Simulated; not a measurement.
# C6N2Br2, PBE: a self-consistent calculation at fixed positions

Program: an electronic-structure code (development build), plane waves with its own PAW datasets. The cell is strained, with displaced atoms. It was generated, and needn't be a real material.

## Input

Lengths are in Å, energies in eV and positions fractional. Keys for the starting density, mixing and convergence are left out.

```yaml
crystal:
  lattice:
    - [5.12292, 0.037942, -0.068127]
    - [0.045973, 6.150032, -0.155285]
    - [-0.705831, -0.159877, 6.336838]
  atoms:
    - { symbol: C, position: [0.013816, 0.250436, 0.74016] }
    - { symbol: C, position: [0.969686, 0.743867, 0.257031] }
    - { symbol: C, position: [0.874207, 0.273487, 0.883388] }
    - { symbol: C, position: [0.104908, 0.75709, 0.123105] }
    - { symbol: C, position: [0.729902, 0.245048, 0.045531] }
    - { symbol: C, position: [0.278601, 0.745875, 0.962983] }
    - { symbol: "N", position: [0.581478, 0.245521, 0.162511] }
    - { symbol: "N", position: [0.418231, 0.751191, 0.839945] }
    - { symbol: Br, position: [0.241463, 0.253538, 0.526188] }
    - { symbol: Br, position: [0.753426, 0.749882, 0.465487] }
kpoints:
  mp_grid: { grid: [4, 3, 3], shift: [0.5, 0.5, 0.5] }
magnetization:
  spin_polarized: false
scf:
  occupations: { method: fermi_dirac }
  lower_state_search: "off"
hamiltonian:
  pseudopotentials: { kind: paw }
  xc: pbe
basis:
  ecutwfc: 420
```

## Result

- Free energy: -7831.5165 eV per cell, -783.1516 eV per atom (its zero depends on the PAW datasets)
- Energy extrapolated to zero smearing: -7831.5165 eV per cell
- Valence electrons: 48
- k-points at the start of the run: 18
- Spin: not polarised

Electrons near each atom are the smooth valence density's integral over a sphere (radii in Å: C 1.06, N 1.02, Br 1.40). The spheres may overlap, only waves up to 11 Å⁻¹ are summed, and the values aren't ionic charges.

| Atom | Electrons |
|---|---|
| C 1 | 4.24 |
| C 2 | 4.49 |
| C 3 | 4.68 |
| C 4 | 4.72 |
| C 5 | 5.14 |
| C 6 | 5.02 |
| N 7 | 5.32 |
| N 8 | 5.33 |
| Br 9 | 6.07 |
| Br 10 | 6.18 |

Long-wave Fourier components of the smooth valence density, as the integral over the cell of the density times exp(-iG·r), in electrons:

| h k l | d, Å | Re | Im |
|---|---|---|---|
| 0 0 1 | 6.321 | 5.18 | -0.61 |
| 0 1 0 | 6.144 | -0.44 | 0.05 |
| 1 0 0 | 5.084 | 3.05 | 0.70 |
| 0 1 -1 | 4.519 | -3.43 | 0.56 |
| 0 1 1 | 4.301 | 3.19 | -0.32 |
| 1 0 -1 | 4.224 | -6.61 | 0.47 |
| 1 1 0 | 3.934 | 3.88 | -0.13 |
| 1 -1 0 | 3.900 | -4.77 | -0.10 |
| 1 0 1 | 3.742 | 2.32 | 0.04 |
| 1 1 -1 | 3.549 | 2.23 | -0.39 |
| 1 -1 -1 | 3.417 | -2.70 | 0.24 |
| 1 -1 1 | 3.229 | -27.7 | -0.71 |
| 1 1 1 | 3.164 | 27.0 | 0.23 |
| 0 0 2 | 3.160 | 1.97 | 0.05 |

This state isn't known to be the ground state.
